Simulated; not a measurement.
# IrF6Ba, r2SCAN +U: a self-consistent calculation at fixed positions

Program: an electronic-structure code (development build), plane waves with its own PAW datasets. The cell is strained, with displaced atoms. It was generated, and needn't be a real material.

## Input

Lengths are in Å, energies in eV and positions fractional. Keys for the starting density, mixing and convergence are left out.

```yaml
crystal:
  lattice:
    - [3.589604, 2.060334, 2.255786]
    - [-3.692072, 2.032292, 2.436557]
    - [-0.075519, -4.215514, 2.454269]
  atoms:
    - { symbol: Ir, position: [0.022219, 0.015004, 0.026246] }
    - { symbol: F, position: [0.246023, 0.319019, 0.930204] }
    - { symbol: F, position: [0.95873, 0.223114, 0.33254] }
    - { symbol: F, position: [0.322514, 0.926097, 0.277536] }
    - { symbol: F, position: [0.7767, 0.692575, 0.097967] }
    - { symbol: F, position: [0.099135, 0.783204, 0.675681] }
    - { symbol: F, position: [0.69365, 0.079226, 0.744377] }
    - { symbol: Ba, position: [0.505509, 0.494826, 0.515511] }
kpoints:
  mp_grid: { grid: [4, 4, 4], shift: [0.5, 0.5, 0.5] }
magnetization:
  spin_polarized: false
scf:
  occupations: { method: fermi_dirac, width: 0.0224 }
  lower_state_search: "off"
hamiltonian:
  pseudopotentials: { kind: paw }
  xc: r2scan
  hubbard:
    projectors: all-electron-ortho-atomic
    sites: [{ species: Ir, l: d, u_eff: 3.41 }]
basis:
  ecutwfc: 500
```

## Result

- Free energy: -22772.4870 eV per cell, -2846.5609 eV per atom (its zero depends on the PAW datasets)
- Energy extrapolated to zero smearing: -22772.4797 eV per cell
- Valence electrons: 69
- k-points at the start of the run: 32
- Spin: not polarised

Electrons near each atom are the smooth valence density's integral over a sphere (radii in Å: Ir 1.40, F 0.96, Ba 1.40). The spheres may overlap, only waves up to 11 Å⁻¹ are summed, and the values aren't ionic charges.

| Atom | Electrons |
|---|---|
| Ir 1 | 17.01 |
| F 2 | 6.83 |
| F 3 | 6.83 |
| F 4 | 6.80 |
| F 5 | 6.79 |
| F 6 | 6.72 |
| F 7 | 6.75 |
| Ba 8 | 7.32 |

Eigenvalues of the Hubbard occupation matrices (for one spin):

- Ir 1 5d: 0.34 0.35 0.70 0.99 0.99

Long-wave Fourier components of the smooth valence density, as its integral over the cell times exp(-iG·r), in electrons:

| h k l | d, Å | Re | Im |
|---|---|---|---|
| 0 0 1 | 4.787 | 10.5 | -2.22 |
| 0 1 0 | 4.772 | 15.8 | -1.43 |
| 1 0 0 | 4.591 | 14.4 | -3.49 |
| 1 -1 0 | 3.637 | 14.1 | -0.43 |
| 1 0 -1 | 3.630 | 12.8 | 2.18 |
| 0 1 -1 | 3.610 | 8.97 | 0.57 |
| 0 1 1 | 3.189 | 8.54 | -2.89 |
| 1 0 1 | 3.068 | 9.23 | -3.18 |
| 1 1 0 | 3.055 | 9.85 | -2.48 |
| 1 -1 -1 | 2.951 | 16.7 | 3.03 |
| 1 -1 1 | 2.845 | 15.8 | -3.46 |
| 1 1 -1 | 2.831 | 13.9 | -1.64 |
| 0 0 2 | 2.394 | -0.47 | -2.20 |
| 0 2 0 | 2.386 | -0.57 | -0.66 |

This state isn't known to be the ground state.
